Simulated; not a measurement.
# Si2, a composed functional: a self-consistent calculation at fixed positions

Program: an electronic-structure code (development build), plane waves with its own PAW datasets. The system is an isolated atom, molecule or cluster in a periodic box.

## Input

Lengths are in Å, energies in eV and positions fractional. Keys for the starting density, mixing and convergence are left out.

```yaml
crystal:
  lattice:
    - [10.58647, 0.0, 0.0]
    - [0.0, 10.274687, 0.0]
    - [0.0, 0.0, 12.820714]
  atoms:
    - { symbol: Si, position: [0.04766, 0.733067, 0.731957] }
    - { symbol: Si, position: [0.071448, 0.57658, 0.82798] }
kpoints:
  mp_grid: { grid: [1, 1, 1], shift: [0.0, 0.0, 0.0] }
magnetization:
  spin_polarized: false
scf:
  occupations: { method: fermi_dirac }
  lower_state_search: "off"
hamiltonian:
  pseudopotentials: { kind: paw }
  xc: { exchange: r2scan, correlation: pbesol }
basis:
  ecutwfc: 500
```

## Result

- Free energy: -1275.8985 eV per cell, -637.9492 eV per atom (its zero depends on the PAW datasets)
- Energy extrapolated to zero smearing: -1275.7200 eV per cell
- Valence electrons: 8
- k-points at the start of the run: 1
- Spin: not polarised

Electrons near each atom are the smooth valence density's integral over a sphere (radii in Å: Si 1.40). The spheres may overlap, only waves up to 11 Å⁻¹ are summed, and the values aren't ionic charges.

| Atom | Electrons |
|---|---|
| Si 1 | 3.05 |
| Si 2 | 3.05 |

Long-wave Fourier components of the smooth valence density, as its integral over the cell times exp(-iG·r), in electrons:

| h k l | d, Å | Re | Im |
|---|---|---|---|
| 0 0 1 | 12.821 | 1.33 | 6.97 |
| 1 0 0 | 10.586 | 6.64 | -2.61 |
| 0 1 0 | 10.275 | -3.56 | 5.22 |
| 1 0 1 | 8.163 | 3.31 | 5.24 |
| 1 0 -1 | 8.163 | -1.20 | -6.36 |
| 0 1 1 | 8.018 | -5.94 | -2.58 |
| 0 1 -1 | 8.018 | 3.37 | 3.37 |
| 1 1 0 | 7.373 | -1.30 | 5.70 |
| 1 -1 0 | 7.373 | -4.49 | -3.06 |
| 0 0 2 | 6.410 | -4.59 | 1.81 |
| 1 1 1 | 6.391 | -5.86 | -0.21 |
| 1 1 -1 | 6.391 | 4.16 | 1.82 |
| 1 -1 1 | 6.391 | 1.58 | -3.63 |
| 1 -1 -1 | 6.391 | -4.04 | 4.03 |

This state isn't known to be the ground state.
